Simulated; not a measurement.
# O2La4Mn4Bi4, r2SCAN: a self-consistent calculation at fixed positions

Program: an electronic-structure code (development build), plane waves with its own PAW datasets. The cell is a known structure type with other elements put in, then strained and with its atoms displaced. It was generated, and needn't be a real material.

## Input

Lengths are in Å, energies in eV and positions fractional. Keys for the starting density, mixing and convergence are left out.

```yaml
crystal:
  lattice:
    - [2.383332, 4.126012, -0.063831]
    - [-2.331767, 4.096241, -0.035938]
    - [-0.116711, -0.241022, 19.50482]
  atoms:
    - { symbol: O, position: [0.340905, 0.32248, 0.74859] }
    - { symbol: O, position: [0.654519, 0.665883, 0.247664] }
    - { symbol: La, position: [0.011303, 0.985953, 0.004984] }
    - { symbol: La, position: [0.996235, 0.022902, 0.500043] }
    - { symbol: Mn, position: [0.323516, 0.355076, 0.651927] }
    - { symbol: Mn, position: [0.677085, 0.663967, 0.15056] }
    - { symbol: Mn, position: [0.343129, 0.324388, 0.848226] }
    - { symbol: Mn, position: [0.665119, 0.666396, 0.346327] }
    - { symbol: Bi, position: [0.336907, 0.326639, 0.387233] }
    - { symbol: Bi, position: [0.660845, 0.661408, 0.887188] }
    - { symbol: Bi, position: [0.330069, 0.345979, 0.109542] }
    - { symbol: Bi, position: [0.661649, 0.663232, 0.607025] }
    - { symbol: La, position: [0.99978, 0.994998, 0.249967] }
    - { symbol: La, position: [0.993914, 0.005246, 0.752287] }
kpoints:
  mp_grid: { grid: [5, 5, 1], shift: [0.0, 0.0, 0.5] }
magnetization:
  spin_polarized: false
scf:
  occupations: { method: fermi_dirac }
  lower_state_search: "off"
hamiltonian:
  pseudopotentials: { kind: paw }
  xc: r2scan
basis:
  ecutwfc: 500
```

## Result

- Free energy: -91457.0270 eV per cell, -6532.6448 eV per atom (its zero depends on the PAW datasets)
- Energy extrapolated to zero smearing: -91456.6981 eV per cell
- Valence electrons: 176
- k-points at the start of the run: 13
- Spin: not polarised

Electrons near each atom are the smooth valence density's integral over a sphere (radii in Å: O 0.95, La 1.40, Mn 1.40, Bi 1.40). The spheres may overlap, only waves up to 11 Å⁻¹ are summed, and the values aren't ionic charges.

| Atom | Electrons |
|---|---|
| O 1 | 5.66 |
| O 2 | 5.67 |
| La 3 | 8.07 |
| La 4 | 8.07 |
| Mn 5 | 14.47 |
| Mn 6 | 14.48 |
| Mn 7 | 14.43 |
| Mn 8 | 14.45 |
| Bi 9 | 12.94 |
| Bi 10 | 12.94 |
| Bi 11 | 12.96 |
| Bi 12 | 12.94 |
| La 13 | 8.09 |
| La 14 | 8.09 |

Long-wave Fourier components of the smooth valence density, as its integral over the cell times exp(-iG·r), in electrons:

| h k l | d, Å | Re | Im |
|---|---|---|---|
| 0 0 1 | 19.500 | 0.28 | -0.54 |
| 0 0 2 | 9.750 | -20.7 | -0.51 |
| 0 0 3 | 6.500 | -0.83 | -0.39 |
| 0 0 4 | 4.875 | -44.5 | -4.03 |
| 1 0 0 | 4.112 | -26.8 | -0.11 |
| 1 1 0 | 4.110 | -24.0 | -0.35 |
| 0 1 0 | 4.068 | -27.8 | -0.07 |
| 1 1 -1 | 4.042 | 19.8 | 0.18 |
| 1 0 -1 | 4.042 | -20.1 | 0.71 |
| 1 0 1 | 4.005 | 20.1 | -0.95 |
| 1 1 1 | 4.002 | -19.9 | 2.05 |
| 0 1 -1 | 3.984 | -20.3 | 1.34 |
| 0 1 1 | 3.981 | 20.7 | 0.59 |
| 0 0 5 | 3.900 | -0.52 | -0.19 |

This state isn't known to be the ground state.
